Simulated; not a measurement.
# RbBr2Dy, PBE: a self-consistent calculation at fixed positions

Program: an electronic-structure code (development build), plane waves with its own PAW datasets. The system is an isolated atom, molecule or cluster in a periodic box.

## Input

Lengths are in Å, energies in eV and positions fractional. Keys for the starting density, mixing and convergence are left out.

```yaml
crystal:
  lattice:
    - [14.960734, 0.0, 0.0]
    - [0.0, 14.544883, 0.0]
    - [0.0, 0.0, 14.172706]
  atoms:
    - { symbol: Rb, position: [0.618903636, 0.603085829, 0.402286009] }
    - { symbol: Br, position: [0.504016599, 0.391992236, 0.479681755] }
    - { symbol: Dy, position: [0.41046172, 0.485576073, 0.597713991], spin: 5 }
    - { symbol: Br, position: [0.381096364, 0.608007764, 0.468637928] }
kpoints:
  mp_grid: { grid: [1, 1, 1], shift: [0.0, 0.0, 0.0] }
magnetization:
  spin_polarized: true
scf:
  occupations: { method: fermi_dirac }
hamiltonian:
  pseudopotentials: { kind: paw }
  xc: pbe
basis:
  ecutwfc: 420
```

## Result

- Free energy: -19442.2326 eV per cell, -4860.5581 eV per atom (its zero depends on the PAW datasets)
- Energy extrapolated to zero smearing: -19442.1525 eV per cell
- Valence electrons: 43
- k-points at the start of the run: 1
- Spin: collinear
- Total spin moment of the cell: about 5.0 μB

Electrons near each atom are the smooth valence density's integral over a sphere (radii in Å: Rb 1.40, Br 1.40, Dy 1.40). The spheres may overlap, only waves up to 11 Å⁻¹ are summed, and the values aren't ionic charges. The spin moments are the program's own, from other spheres that don't overlap.

| Atom | Electrons | Spin moment, μB |
|---|---|---|
| Rb 1 | 7.42 | -0.01 |
| Br 2 | 6.14 | 0.00 |
| Dy 3 | 17.90 | 4.37 |
| Br 4 | 6.13 | 0.00 |

Long-wave Fourier components of the smooth valence density, as its integral over the cell times exp(-iG·r), in electrons:

| h k l | d, Å | Re | Im |
|---|---|---|---|
| 1 0 0 | 14.961 | -34.6 | -9.32 |
| 0 1 0 | 14.545 | -36.7 | 3.22 |
| 0 0 1 | 14.173 | -36.3 | 4.19 |
| 1 1 0 | 10.429 | 28.5 | 8.15 |
| 1 -1 0 | 10.429 | 30.8 | 10.1 |
| 1 0 1 | 10.289 | 37.2 | 4.08 |
| 1 0 -1 | 10.289 | 21.4 | 12.2 |
| 0 1 1 | 10.151 | 34.7 | -7.95 |
| 0 1 -1 | 10.151 | 26.8 | 3.02 |
| 1 1 1 | 8.400 | -34.5 | -1.55 |
| 1 1 -1 | 8.400 | -14.5 | -13.0 |
| 1 -1 1 | 8.400 | -29.9 | -4.05 |
| 1 -1 -1 | 8.400 | -20.9 | -12.6 |
| 2 0 0 | 7.480 | 15.2 | 14.7 |

This state isn't known to be the ground state.
